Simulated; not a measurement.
# O3Rb2Rh2, LDA +U: a self-consistent calculation at fixed positions

Program: an electronic-structure code (development build), plane waves with its own PAW datasets. The cell is a crystal's, with a point defect. It was generated, and needn't be a real material.

## Input

Lengths are in Å, energies in eV and positions fractional. Keys for the starting density, mixing and convergence are left out.

```yaml
crystal:
  lattice:
    - [4.067853, 0.039148, -0.044593]
    - [0.039148, 4.064028, 0.076202]
    - [-0.092533, 0.158122, 7.716507]
  atoms:
    - { symbol: O, position: [0.74742, 0.249888, 0.996811] }
    - { symbol: Rb, position: [0.258392, 0.239138, 0.660261] }
    - { symbol: Rb, position: [0.743927, 0.727414, 0.329681] }
    - { symbol: Rh, position: [0.268346, 0.254243, 0.071498], spin: 1.0 }
    - { symbol: Rh, position: [0.754649, 0.758971, 0.92692], spin: 1.0 }
    - { symbol: O, position: [0.22932, 0.231155, 0.323819] }
    - { symbol: O, position: [0.740118, 0.740618, 0.690769] }
kpoints:
  mp_grid: { grid: [5, 5, 3], shift: [0.0, 0.5, 0.5] }
magnetization:
  spin_polarized: true
scf:
  occupations: { method: fermi_dirac, width: 0.0193 }
hamiltonian:
  pseudopotentials: { kind: paw }
  xc: lda
  hubbard:
    projectors: all-electron-ortho-atomic
    sites:
      - { species: Rh, l: d, u_eff: 2.01 }
      - { species: O, l: p, u_eff: 0.0 }
    v: [{ species: [Rh, O], l: [d, p], v: 1.5, r_cut: 2.192 }]
basis:
  ecutwfc: 420
```

## Result

- Free energy: -20559.4882 eV per cell, -2937.0697 eV per atom (its zero depends on the PAW datasets)
- Energy extrapolated to zero smearing: -20559.4880 eV per cell
- Valence electrons: 70
- k-points at the start of the run: 38
- Spin: collinear
- Total spin moment of the cell: about 2.0 μB

Electrons near each atom are the smooth valence density's integral over a sphere (radii in Å: O 0.95, Rb 1.40, Rh 1.40). The spheres may overlap, only waves up to 11 Å⁻¹ are summed, and the values aren't ionic charges. The spin moments are the program's own, from other spheres that don't overlap.

| Atom | Electrons | Spin moment, μB |
|---|---|---|
| O 1 | 5.58 | 0.08 |
| Rb 2 | 7.51 | 0.00 |
| Rb 3 | 7.50 | 0.00 |
| Rh 4 | 16.24 | 0.44 |
| Rh 5 | 16.43 | 0.49 |
| O 6 | 5.52 | 0.20 |
| O 7 | 5.58 | 0.27 |

Long-wave Fourier components of the smooth valence density, as its integral over the cell times exp(-iG·r), in electrons:

| h k l | d, Å | Re | Im |
|---|---|---|---|
| 0 0 1 | 7.711 | 21.3 | 0.18 |
| 1 0 0 | 4.066 | -1.37 | 4.89 |
| 0 1 0 | 4.061 | 0.28 | -4.95 |
| 0 0 2 | 3.855 | 8.39 | 0.70 |
| 0 1 1 | 3.653 | -10.5 | -3.46 |
| 1 0 -1 | 3.632 | 9.97 | 5.49 |
| 1 0 1 | 3.562 | -11.8 | 5.17 |
| 0 1 -1 | 3.536 | 11.1 | -4.58 |
| 1 1 0 | 2.903 | -32.6 | 0.03 |
| 0 1 2 | 2.853 | -16.1 | -4.70 |
| 1 -1 0 | 2.845 | 32.1 | -1.50 |
| 1 0 -2 | 2.831 | 16.0 | 1.05 |
| 1 0 2 | 2.765 | -16.7 | 4.72 |
| 0 1 -2 | 2.742 | 15.9 | -5.70 |

This state isn't known to be the ground state.
